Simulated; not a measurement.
# Nb5Pd4P4, a composed functional: a self-consistent calculation at fixed positions

Program: an electronic-structure code (development build), plane waves with its own PAW datasets. The cell matches entry 6000047 of the Crystallography Open Database, at 1.050 times its volume per atom.

## Input

Lengths are in Å, energies in eV and positions fractional. Keys for the starting density, mixing and convergence are left out.

```yaml
crystal:
  lattice:
    - [0.0, 0.0, 3.696431]
    - [5.236864, -5.236864, 1.848215]
    - [5.236864, 5.236864, -1.848215]
  atoms:
    - { symbol: Nb, position: [0.0, 0.0, 0.0] }
    - { symbol: Nb, position: [0.37722, 0.93317, 0.68761] }
    - { symbol: Nb, position: [0.31039, 0.31239, 0.93317] }
    - { symbol: Nb, position: [0.62278, 0.06683, 0.31239] }
    - { symbol: Nb, position: [0.68961, 0.68761, 0.06683] }
    - { symbol: Pd, position: [0.11385, 0.2915, 0.5192] }
    - { symbol: Pd, position: [0.40535, 0.4808, 0.2915] }
    - { symbol: Pd, position: [0.88615, 0.7085, 0.4808] }
    - { symbol: Pd, position: [0.59465, 0.5192, 0.7085] }
    - { symbol: P, position: [0.2434, 0.8174, 0.3042] }
    - { symbol: P, position: [0.0608, 0.6958, 0.8174] }
    - { symbol: P, position: [0.7566, 0.1826, 0.6958] }
    - { symbol: P, position: [0.9392, 0.3042, 0.1826] }
kpoints:
  mp_grid: { grid: [5, 3, 3], shift: [0.0, 0.5, 0.5] }
magnetization:
  spin_polarized: false
scf:
  occupations: { method: fermi_dirac, width: 0.0236 }
  lower_state_search: "off"
hamiltonian:
  pseudopotentials: { kind: paw }
  xc: { exchange: r2scan, correlation: pbesol }
basis:
  ecutwfc: 500
```

## Result

- Free energy: -53886.0777 eV per cell, -4145.0829 eV per atom (its zero depends on the PAW datasets)
- Energy extrapolated to zero smearing: -53886.0715 eV per cell
- Valence electrons: 157
- k-points at the start of the run: 23
- Spin: not polarised

Electrons near each atom are the smooth valence density's integral over a sphere (radii in Å: Nb 1.40, Pd 1.40, P 1.39). The spheres may overlap, only waves up to 11 Å⁻¹ are summed, and the values aren't ionic charges.

| Atom | Electrons |
|---|---|
| Nb 1 | 11.45 |
| Nb 2 | 11.26 |
| Nb 3 | 11.26 |
| Nb 4 | 11.26 |
| Nb 5 | 11.26 |
| Pd 6 | 17.60 |
| Pd 7 | 17.60 |
| Pd 8 | 17.60 |
| Pd 9 | 17.60 |
| P 10 | 5.11 |
| P 11 | 5.11 |
| P 12 | 5.11 |
| P 13 | 5.11 |

Long-wave Fourier components of the smooth valence density, as its integral over the cell times exp(-iG·r), in electrons:

| h k l | d, Å | Re | Im |
|---|---|---|---|
| 0 0 1 | 7.406 | -17.2 | 0.00 |
| 0 1 0 | 7.406 | -17.2 | 0.00 |
| 0 1 -1 | 5.237 | 9.94 | 0.00 |
| 0 1 1 | 5.237 | 9.94 | 0.00 |
| 0 0 2 | 3.703 | 3.18 | 0.00 |
| 0 2 0 | 3.703 | 3.18 | 0.00 |
| 1 0 -1 | 3.486 | -6.57 | 0.00 |
| 1 1 -1 | 3.486 | -6.57 | 0.00 |
| 1 0 0 | 3.486 | -6.57 | 0.00 |
| 1 1 0 | 3.486 | -6.57 | 0.00 |
| 0 1 -2 | 3.312 | 4.21 | 0.00 |
| 0 1 2 | 3.312 | 13.6 | 0.00 |
| 0 2 1 | 3.312 | 4.21 | 0.00 |
| 0 2 -1 | 3.312 | 13.6 | 0.00 |

This state isn't known to be the ground state.
